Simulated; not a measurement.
# Si2SrPd2, PBE: a self-consistent calculation at fixed positions

Program: an electronic-structure code (development build), plane waves with its own PAW datasets. The cell is strained, with displaced atoms. It was generated, and needn't be a real material.

## Input

Lengths are in Å, energies in eV and positions fractional. Keys for the starting density, mixing and convergence are left out.

```yaml
crystal:
  lattice:
    - [3.2e-05, 4.319613, 0.000851]
    - [4.319376, 3.2e-05, 0.000434]
    - [2.159206, 2.158847, -4.94766]
  atoms:
    - { symbol: Si, position: [0.386754, 0.391021, 0.276514] }
    - { symbol: Si, position: [0.658854, 0.593919, 0.700032] }
    - { symbol: Sr, position: [0.12027, 0.077544, 0.954911] }
    - { symbol: Pd, position: [0.746034, 0.241058, 0.454912] }
    - { symbol: Pd, position: [0.229125, 0.776096, 0.495271] }
kpoints:
  mp_grid: { grid: [5, 5, 4], shift: [0.0, 0.0, 0.5] }
magnetization:
  spin_polarized: false
scf:
  occupations: { method: fermi_dirac }
  lower_state_search: "off"
hamiltonian:
  pseudopotentials: { kind: paw }
  xc: pbe
basis:
  ecutwfc: 420
```

## Result

- Free energy: -18763.8664 eV per cell, -3752.7733 eV per atom (its zero depends on the PAW datasets)
- Energy extrapolated to zero smearing: -18763.8330 eV per cell
- Valence electrons: 54
- k-points at the start of the run: 50
- Spin: not polarised

Electrons near each atom are the smooth valence density's integral over a sphere (radii in Å: Si 1.40, Sr 1.40, Pd 1.40). The spheres may overlap, only waves up to 11 Å⁻¹ are summed, and the values aren't ionic charges.

| Atom | Electrons |
|---|---|
| Si 1 | 3.79 |
| Si 2 | 3.62 |
| Sr 3 | 8.17 |
| Pd 4 | 17.69 |
| Pd 5 | 17.63 |

Long-wave Fourier components of the smooth valence density, as its integral over the cell times exp(-iG·r), in electrons:

| h k l | d, Å | Re | Im |
|---|---|---|---|
| 0 0 1 | 4.948 | -24.1 | -2.76 |
| 1 0 0 | 3.959 | 3.40 | -3.76 |
| 0 1 0 | 3.959 | 5.32 | -3.20 |
| 0 1 1 | 3.958 | -1.98 | -2.12 |
| 1 0 1 | 3.958 | 5.24 | -2.20 |
| 1 1 1 | 3.054 | -18.0 | -8.13 |
| 1 -1 0 | 3.054 | -16.4 | -4.83 |
| 1 0 -1 | 2.622 | -0.59 | -3.28 |
| 0 1 -1 | 2.622 | 4.10 | -2.76 |
| 0 1 2 | 2.622 | 12.2 | 2.42 |
| 1 0 2 | 2.621 | 1.20 | -2.33 |
| 1 1 0 | 2.600 | 21.8 | -3.02 |
| 1 -1 -1 | 2.599 | 22.3 | -2.28 |
| 1 -1 1 | 2.599 | 23.4 | 5.94 |

This state isn't known to be the ground state.
